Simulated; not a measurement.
# BSbCaMg2As2, r2SCAN: a self-consistent calculation at fixed positions

Program: an electronic-structure code (development build), plane waves with its own PAW datasets. The cell is a stack of two films. It was generated, and needn't be a real material.

## Input

Lengths are in Å, energies in eV and positions fractional. Keys for the starting density, mixing and convergence are left out.

```yaml
crystal:
  lattice:
    - [3.932162, -0.094833, 0.006263]
    - [1.883953, 3.337878, 0.076884]
    - [0.018042, 0.24534, 11.523931]
  atoms:
    - { symbol: B, position: [0.842716, 0.955678, 0.082361] }
    - { symbol: Sb, position: [0.121274, 0.342637, 0.135376] }
    - { symbol: Ca, position: [0.91002, 0.029897, 0.872418] }
    - { symbol: Mg, position: [0.277653, 0.379448, 0.600265] }
    - { symbol: Mg, position: [0.606998, 0.737102, 0.39034] }
    - { symbol: As, position: [0.249329, 0.398999, 0.311765] }
    - { symbol: As, position: [0.567005, 0.71251, 0.679189] }
kpoints:
  mp_grid: { grid: [5, 5, 2], shift: [0.0, 0.5, 0.0] }
magnetization:
  spin_polarized: false
scf:
  occupations: { method: fermi_dirac }
  lower_state_search: "off"
hamiltonian:
  pseudopotentials: { kind: paw }
  xc: r2scan
basis:
  ecutwfc: 500
```

## Result

- Free energy: -22057.3985 eV per cell, -3151.0569 eV per atom (its zero depends on the PAW datasets)
- Energy extrapolated to zero smearing: -22057.3871 eV per cell
- Valence electrons: 78
- k-points at the start of the run: 26
- Spin: not polarised

Electrons near each atom are the smooth valence density's integral over a sphere (radii in Å: B 1.15, Sb 1.40, Ca 1.40, Mg 1.40, As 1.40). The spheres may overlap, only waves up to 11 Å⁻¹ are summed, and the values aren't ionic charges.

| Atom | Electrons |
|---|---|
| B 1 | 2.73 |
| Sb 2 | 13.54 |
| Ca 3 | 8.43 |
| Mg 4 | 9.23 |
| Mg 5 | 9.20 |
| As 6 | 14.78 |
| As 7 | 14.35 |

Long-wave Fourier components of the smooth valence density, as its integral over the cell times exp(-iG·r), in electrons:

| h k l | d, Å | Re | Im |
|---|---|---|---|
| 0 0 1 | 11.516 | -8.53 | -6.18 |
| 0 0 2 | 5.758 | -14.3 | -7.45 |
| 0 0 3 | 3.839 | 15.2 | -1.06 |
| 1 0 0 | 3.471 | -3.88 | -11.2 |
| 0 1 0 | 3.380 | -14.8 | -2.29 |
| 1 0 -1 | 3.340 | 32.2 | 11.8 |
| 1 1 0 | 3.327 | -19.8 | -0.20 |
| 1 0 1 | 3.307 | 5.20 | -4.29 |
| 0 1 1 | 3.282 | -1.41 | 1.12 |
| 1 1 1 | 3.218 | 15.4 | 17.5 |
| 0 1 -1 | 3.206 | 23.5 | -19.3 |
| 1 1 -1 | 3.175 | 0.46 | -12.3 |
| 1 0 -2 | 2.996 | 12.5 | 4.01 |
| 0 1 2 | 2.971 | 1.21 | 8.72 |

This state isn't known to be the ground state.
